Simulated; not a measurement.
# GdCuGa3, a composed functional: a self-consistent calculation at fixed positions

Program: an electronic-structure code (development build), plane waves with its own PAW datasets. The cell matches entry 4344617 of the Crystallography Open Database, at 0.987 times its volume per atom.

## Input

Lengths are in Å, energies in eV and positions fractional. Keys for the starting density, mixing and convergence are left out.

```yaml
crystal:
  lattice:
    - [-2.05034891, 2.05034891, 5.24294975]
    - [2.05034891, -2.05034891, 5.24294975]
    - [2.05034891, 2.05034891, -5.24294975]
  atoms:
    - { symbol: Gd, position: [0.11609, 0.11609, 0.0] }
    - { symbol: Cu, position: [0.5141, 0.5141, 0.0] }
    - { symbol: Ga, position: [0.86627, 0.36627, 0.5] }
    - { symbol: Ga, position: [0.36627, 0.86627, 0.5] }
    - { symbol: Ga, position: [0.7359, 0.7359, 0.0] }
kpoints:
  mp_grid: { grid: [5, 5, 6], shift: [0.0, 0.0, 0.5] }
magnetization:
  spin_polarized: false
scf:
  occupations: { method: fermi_dirac }
  lower_state_search: "off"
hamiltonian:
  pseudopotentials: { kind: paw }
  xc:
    exchange: { pbe: { weight: 1.0, kappa: 0.894, mu: 0.1486 } }
    correlation: lda
basis:
  ecutwfc: 420
```

## Result

- Free energy: -27297.8043 eV per cell, -5459.5609 eV per atom (its zero depends on the PAW datasets)
- Energy extrapolated to zero smearing: -27297.3707 eV per cell
- Valence electrons: 76
- k-points at the start of the run: 45
- Spin: not polarised

Electrons near each atom are the smooth valence density's integral over a sphere (radii in Å: Gd 1.40, Cu 1.40, Ga 1.40). The spheres may overlap, only waves up to 11 Å⁻¹ are summed, and the values aren't ionic charges.

| Atom | Electrons |
|---|---|
| Gd 1 | 15.94 |
| Cu 2 | 18.78 |
| Ga 3 | 12.24 |
| Ga 4 | 12.24 |
| Ga 5 | 12.48 |

Long-wave Fourier components of the smooth valence density, as its integral over the cell times exp(-iG·r), in electrons:

| h k l | d, Å | Re | Im |
|---|---|---|---|
| 1 1 -1 | 5.243 | 5.02 | 2.87 |
| 0 1 0 | 3.819 | -7.51 | 3.27 |
| 0 1 -1 | 3.819 | -7.51 | 3.27 |
| 1 0 0 | 3.819 | -7.51 | 3.27 |
| 1 0 -1 | 3.819 | -7.51 | 3.27 |
| 0 0 1 | 2.900 | 15.6 | 0.00 |
| 1 -1 0 | 2.900 | 15.6 | 0.00 |
| 1 2 -2 | 2.660 | -16.5 | -12.3 |
| 1 2 -1 | 2.660 | -16.5 | -12.3 |
| 2 1 -2 | 2.660 | -16.5 | -12.3 |
| 2 1 -1 | 2.660 | -16.5 | -12.3 |
| 2 2 -2 | 2.622 | -4.76 | -7.54 |
| 0 2 -1 | 2.537 | 7.84 | -29.1 |
| 1 1 0 | 2.537 | 7.84 | -29.1 |

This state isn't known to be the ground state.
